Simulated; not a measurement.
# Y2Cr2O8, a composed functional: a self-consistent calculation at fixed positions

Program: an electronic-structure code (development build), plane waves with its own PAW datasets. The cell is strained, with displaced atoms. It was generated, and needn't be a real material.

## Input

Lengths are in Å, energies in eV and positions fractional. Keys for the starting density, mixing and convergence are left out.

```yaml
crystal:
  lattice:
    - [-3.601517, 3.518861, 3.057225]
    - [3.5735, -3.739042, 3.275858]
    - [3.551686, 3.689211, -3.307734]
  atoms:
    - { symbol: "Y", position: [0.028848, 0.013544, 0.006426] }
    - { symbol: "Y", position: [0.752887, 0.275056, 0.525913] }
    - { symbol: Cr, position: [0.486567, 0.470559, 0.999209] }
    - { symbol: Cr, position: [0.261615, 0.775926, 0.486774] }
    - { symbol: O, position: [0.517161, 0.339448, 0.182247] }
    - { symbol: O, position: [0.074896, 0.409974, 0.317117] }
    - { symbol: O, position: [0.163419, 0.347676, 0.824408] }
    - { symbol: O, position: [0.054348, 0.753088, 0.687053] }
    - { symbol: O, position: [0.232651, 0.92105, 0.312402] }
    - { symbol: O, position: [0.66936, 0.48768, 0.816256] }
    - { symbol: O, position: [0.597328, 0.930931, 0.686262] }
    - { symbol: O, position: [0.662837, 0.872868, 0.205616] }
kpoints:
  mp_grid: { grid: [4, 4, 4], shift: [0.5, 0.5, 0.0] }
magnetization:
  spin_polarized: false
scf:
  occupations: { method: fermi_dirac }
  lower_state_search: "off"
hamiltonian:
  pseudopotentials: { kind: paw }
  xc: { exchange: r2scan, correlation: pbesol }
basis:
  ecutwfc: 500
```

## Result

- Free energy: -19075.7699 eV per cell, -1589.6475 eV per atom (its zero depends on the PAW datasets)
- Energy extrapolated to zero smearing: -19075.6063 eV per cell
- Valence electrons: 98
- k-points at the start of the run: 32
- Spin: not polarised

Electrons near each atom are the smooth valence density's integral over a sphere (radii in Å: Y 1.40, Cr 1.40, O 0.95). The spheres may overlap, only waves up to 11 Å⁻¹ are summed, and the values aren't ionic charges.

| Atom | Electrons |
|---|---|
| Y 1 | 8.82 |
| Y 2 | 8.89 |
| Cr 3 | 16.44 |
| Cr 4 | 16.14 |
| O 5 | 5.89 |
| O 6 | 5.72 |
| O 7 | 5.89 |
| O 8 | 5.72 |
| O 9 | 5.86 |
| O 10 | 5.78 |
| O 11 | 5.82 |
| O 12 | 5.62 |

Long-wave Fourier components of the smooth valence density, as its integral over the cell times exp(-iG·r), in electrons:

| h k l | d, Å | Re | Im |
|---|---|---|---|
| 1 -1 0 | 5.099 | -1.11 | -4.46 |
| 0 0 1 | 5.026 | -0.03 | -0.28 |
| 0 1 -1 | 4.921 | -8.55 | -7.16 |
| 1 0 -1 | 4.751 | -2.68 | 2.23 |
| 0 1 0 | 4.706 | -5.39 | 2.98 |
| 1 0 0 | 4.593 | -6.47 | -7.20 |
| 1 -1 1 | 3.597 | 39.7 | 0.42 |
| 1 -1 -1 | 3.562 | 37.4 | -0.43 |
| 1 1 -1 | 3.161 | 2.09 | 5.07 |
| 1 -2 1 | 2.946 | -8.15 | -9.23 |
| 0 1 -2 | 2.929 | -6.48 | 7.86 |
| 1 -2 0 | 2.889 | -12.2 | 14.0 |
| 1 0 -2 | 2.882 | -13.9 | -12.9 |
| 2 -1 -1 | 2.837 | -13.0 | -14.2 |

This state isn't known to be the ground state.
